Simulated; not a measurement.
# Na, PBE: a self-consistent calculation at fixed positions

Program: an electronic-structure code (development build), plane waves with its own PAW datasets. The cell matches entry 8104233 of the Crystallography Open Database, at 1.002 times its volume per atom.

## Input

Lengths are in Å, energies in eV and positions fractional. Keys for the starting density, mixing and convergence are left out.

```yaml
crystal:
  lattice:
    - [-2.142195, 2.142195, 2.142195]
    - [2.142195, -2.142195, 2.142195]
    - [2.142195, 2.142195, -2.142195]
  atoms:
    - { symbol: Na, position: [0.0, 0.0, 0.0] }
kpoints:
  mp_grid: { grid: [6, 6, 6], shift: [0.0, 0.0, 0.0] }
magnetization:
  spin_polarized: false
scf:
  occupations: { method: fermi_dirac, width: 0.0355 }
  lower_state_search: "off"
hamiltonian:
  pseudopotentials: { kind: paw }
  xc: pbe
basis:
  ecutwfc: 420
```

## Result

- Free energy: -1486.3822 eV per cell, -1486.3822 eV per atom (its zero depends on the PAW datasets)
- Energy extrapolated to zero smearing: -1486.3768 eV per cell
- Valence electrons: 9
- k-points at the start of the run: 16
- Spin: not polarised

Electrons near each atom are the smooth valence density's integral over a sphere (radii in Å: Na 1.40). The spheres may overlap, only waves up to 11 Å⁻¹ are summed, and the values aren't ionic charges.

| Atom | Electrons |
|---|---|
| Na 1 | 8.20 |

Long-wave Fourier components of the smooth valence density, as its integral over the cell times exp(-iG·r), in electrons:

| h k l | d, Å | Re | Im |
|---|---|---|---|
| 0 0 1 | 3.030 | 6.65 | 0.00 |
| 0 1 0 | 3.030 | 6.65 | 0.00 |
| 0 1 -1 | 3.030 | 6.65 | 0.00 |
| 1 0 0 | 3.030 | 6.65 | 0.00 |
| 1 0 -1 | 3.030 | 6.65 | 0.00 |
| 1 -1 0 | 3.030 | 6.65 | 0.00 |
| 1 1 -1 | 2.142 | 5.61 | 0.00 |
| 1 -1 1 | 2.142 | 5.61 | 0.00 |
| 1 -1 -1 | 2.142 | 5.61 | 0.00 |
| 0 1 1 | 1.749 | 4.76 | 0.00 |
| 0 1 -2 | 1.749 | 4.76 | 0.00 |
| 0 2 -1 | 1.749 | 4.76 | 0.00 |
| 1 0 1 | 1.749 | 4.76 | 0.00 |
| 1 0 -2 | 1.749 | 4.76 | 0.00 |

This state isn't known to be the ground state.
